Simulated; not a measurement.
# FeB2, r2SCAN with spin-orbit coupling: a self-consistent calculation at fixed positions

Program: an electronic-structure code (development build), plane waves with its own PAW datasets. The cell is a known structure type with other elements put in, at an estimated volume. It was generated, and needn't be a real material.

## Input

Lengths are in Å, energies in eV and positions fractional. Keys for the starting density, mixing and convergence are left out.

```yaml
crystal:
  lattice:
    - [1.473565, 2.552284, 0.0]
    - [-1.473565, 2.552284, 0.0]
    - [0.0, 0.0, 3.004446]
  atoms:
    - { symbol: Fe, position: [0.0, 0.0, 0.0], spin: 4, spin_axis: [0.0, 0.0, 1.0] }
    - { symbol: B, position: [0.33333, 0.33333, 0.5] }
    - { symbol: B, position: [0.66667, 0.66666, 0.5] }
kpoints:
  mp_grid: { grid: [7, 7, 6], shift: [0.0, 0.0, 0.5] }
magnetization:
  noncollinear: true
  spin_orbit: true
scf:
  occupations: { method: fermi_dirac }
hamiltonian:
  pseudopotentials: { kind: paw_fr }
  xc: r2scan
basis:
  ecutwfc: 500
```

## Result

- Free energy: -4797.7260 eV per cell, -1599.2420 eV per atom (its zero depends on the PAW datasets)
- Energy extrapolated to zero smearing: -4797.7052 eV per cell
- Valence electrons: 22
- k-points at the start of the run: 24
- Spin: spinor wavefunctions
- Total spin moment of the cell: about (0.0, 0.0, 3.0) μB

Electrons near each atom are the smooth valence density's integral over a sphere (radii in Å: Fe 1.40, B 1.15). The spheres may overlap, only waves up to 11 Å⁻¹ are summed, and the values aren't ionic charges. The spin moments are the program's own, under a smooth weight round each atom that overlaps its neighbours', so an atom can show some of a neighbour's spin and they needn't add up to the total.

| Atom | Electrons | Spin moment (x, y, z), μB |
|---|---|---|
| Fe 1 | 16.21 | 0.00, 0.00, 2.68 |
| B 2 | 3.61 | 0.00, 0.00, 0.32 |
| B 3 | 3.61 | 0.00, 0.00, 0.32 |

Long-wave Fourier components of the smooth valence density, as its integral over the cell times exp(-iG·r), in electrons:

| h k l | d, Å | Re | Im |
|---|---|---|---|
| 0 0 1 | 3.004 | 8.51 | 0.00 |
| 0 1 0 | 2.552 | 9.20 | 0.00 |
| 1 0 0 | 2.552 | 9.20 | 0.00 |
| 1 1 0 | 2.552 | 9.20 | 0.00 |
| 0 1 1 | 1.945 | 8.67 | 0.00 |
| 0 1 -1 | 1.945 | 8.67 | 0.00 |
| 1 0 1 | 1.945 | 8.67 | 0.00 |
| 1 0 -1 | 1.945 | 8.67 | 0.00 |
| 1 1 1 | 1.945 | 8.67 | 0.00 |
| 1 1 -1 | 1.945 | 8.67 | 0.00 |
| 0 0 2 | 1.502 | 6.25 | 0.00 |
| 1 2 0 | 1.474 | 5.76 | 0.00 |
| 1 -1 0 | 1.474 | 5.76 | 0.00 |
| 2 1 0 | 1.474 | 5.76 | 0.00 |

This state isn't known to be the ground state.
